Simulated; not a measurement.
# ZnAgF3, PBE: a self-consistent calculation at fixed positions

Program: an electronic-structure code (development build), plane waves with its own PAW datasets. The cell is strained, with displaced atoms. It was generated, and needn't be a real material.

## Input

Lengths are in Å, energies in eV and positions fractional. Keys for the starting density, mixing and convergence are left out.

```yaml
crystal:
  lattice:
    - [3.788619, 0.004451, 0.01452]
    - [0.004451, 3.815407, -0.000134]
    - [0.01452, -0.000134, 3.824792]
  atoms:
    - { symbol: Zn, position: [0.477359, 0.542816, 0.544556] }
    - { symbol: Ag, position: [0.987008, 0.009122, 0.992132] }
    - { symbol: F, position: [0.504512, 0.484136, 0.990127] }
    - { symbol: F, position: [0.94031, 0.476145, 0.497665] }
    - { symbol: F, position: [0.495141, 0.990743, 0.465388] }
kpoints:
  mp_grid: { grid: [5, 5, 5], shift: [0.5, 0.0, 0.0] }
magnetization:
  spin_polarized: false
scf:
  occupations: { method: gaussian, width: 0.0156 }
  lower_state_search: "off"
hamiltonian:
  pseudopotentials: { kind: paw }
  xc: pbe
basis:
  ecutwfc: 420
```

## Result

- Free energy: -13333.2575 eV per cell, -2666.6515 eV per atom (its zero depends on the PAW datasets)
- Energy extrapolated to zero smearing: -13333.2575 eV per cell
- Valence electrons: 52
- k-points at the start of the run: 63
- Spin: not polarised

Electrons near each atom are the smooth valence density's integral over a sphere (radii in Å: Zn 1.40, Ag 1.40, F 0.96). The spheres may overlap, only waves up to 11 Å⁻¹ are summed, and the values aren't ionic charges.

| Atom | Electrons |
|---|---|
| Zn 1 | 13.21 |
| Ag 2 | 17.78 |
| F 3 | 6.81 |
| F 4 | 6.78 |
| F 5 | 6.80 |

Long-wave Fourier components of the smooth valence density, as its integral over the cell times exp(-iG·r), in electrons:

| h k l | d, Å | Re | Im |
|---|---|---|---|
| 0 0 1 | 3.825 | -0.36 | 2.29 |
| 0 1 0 | 3.815 | -0.44 | 0.50 |
| 1 0 0 | 3.788 | -1.21 | 2.05 |
| 1 0 1 | 2.702 | 14.6 | -0.43 |
| 0 1 -1 | 2.701 | 14.5 | 0.16 |
| 0 1 1 | 2.701 | 13.5 | -5.64 |
| 1 1 0 | 2.692 | 15.1 | -3.39 |
| 1 -1 0 | 2.685 | 13.8 | 3.13 |
| 1 0 -1 | 2.681 | 14.0 | 1.32 |
| 1 1 1 | 2.207 | 15.5 | 7.69 |
| 1 -1 1 | 2.203 | 15.5 | 2.47 |
| 1 1 -1 | 2.196 | 15.3 | 0.31 |
| 1 -1 -1 | 2.192 | 17.0 | -4.58 |
| 0 0 2 | 1.912 | 24.3 | -0.38 |

This state isn't known to be the ground state.
